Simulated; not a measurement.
# CoPbF6, PBE: a self-consistent calculation at fixed positions

Program: an electronic-structure code (development build), plane waves with its own PAW datasets. The cell is a known structure type with other elements put in, then strained and with its atoms displaced. It was generated, and needn't be a real material.

## Input

Lengths are in Å, energies in eV and positions fractional. Keys for the starting density, mixing and convergence are left out.

```yaml
crystal:
  lattice:
    - [2.568853, -4.566706, -0.010106]
    - [-2.654314, 1.483235, 4.590343]
    - [-2.683004, -4.632611, 0.043383]
  atoms:
    - { symbol: Co, position: [0.960112, 0.987924, 3.0e-06], spin: 3.0 }
    - { symbol: Pb, position: [0.003149, 0.512481, 0.512385] }
    - { symbol: F, position: [0.188448, 0.753691, 0.700175] }
    - { symbol: F, position: [0.563213, 0.812173, 0.063574] }
    - { symbol: F, position: [0.876894, 0.772025, 0.366559] }
    - { symbol: F, position: [0.808031, 0.193359, 0.2426] }
    - { symbol: F, position: [0.471125, 0.218755, 0.87122] }
    - { symbol: F, position: [0.139923, 0.214658, 0.620411] }
kpoints:
  mp_grid: { grid: [5, 4, 4], shift: [0.5, 0.0, 0.5] }
magnetization:
  spin_polarized: true
scf:
  occupations: { method: fermi_dirac, width: 0.0428 }
hamiltonian:
  pseudopotentials: { kind: paw }
  xc: pbe
basis:
  ecutwfc: 420
```

## Result

- Free energy: -21879.2369 eV per cell, -2734.9046 eV per atom (its zero depends on the PAW datasets)
- Energy extrapolated to zero smearing: -21879.2297 eV per cell
- Valence electrons: 73
- k-points at the start of the run: 40
- Spin: collinear
- Total spin moment of the cell: about 3.1 μB

Electrons near each atom are the smooth valence density's integral over a sphere (radii in Å: Co 1.39, Pb 1.40, F 0.96). The spheres may overlap, only waves up to 11 Å⁻¹ are summed, and the values aren't ionic charges. The spin moments are the program's own, from other spheres that don't overlap.

| Atom | Electrons | Spin moment, μB |
|---|---|---|
| Co 1 | 17.67 | 2.45 |
| Pb 2 | 12.25 | -0.02 |
| F 3 | 6.76 | -0.01 |
| F 4 | 6.80 | 0.15 |
| F 5 | 6.70 | 0.02 |
| F 6 | 6.67 | 0.10 |
| F 7 | 6.71 | 0.02 |
| F 8 | 6.70 | 0.06 |

Long-wave Fourier components of the smooth valence density, as its integral over the cell times exp(-iG·r), in electrons:

| h k l | d, Å | Re | Im |
|---|---|---|---|
| 0 1 0 | 4.568 | 12.6 | 1.90 |
| 1 0 1 | 4.369 | 7.62 | 5.70 |
| 0 0 1 | 4.340 | 4.02 | 2.16 |
| 1 -1 0 | 4.303 | 4.20 | 2.53 |
| 0 1 1 | 3.863 | 27.5 | -2.90 |
| 1 -1 1 | 3.806 | 24.9 | 4.33 |
| 1 0 0 | 3.744 | 23.0 | 4.03 |
| 1 1 1 | 2.757 | 15.4 | 1.82 |
| 1 -2 0 | 2.747 | 17.7 | 5.72 |
| 0 1 -1 | 2.722 | 16.6 | 1.67 |
| 1 0 2 | 2.676 | 3.68 | -0.88 |
| 1 -1 -1 | 2.625 | 6.09 | 5.76 |
| 2 -1 1 | 2.619 | -0.54 | 4.22 |
| 0 2 1 | 2.378 | 8.06 | 2.83 |

This state isn't known to be the ground state.
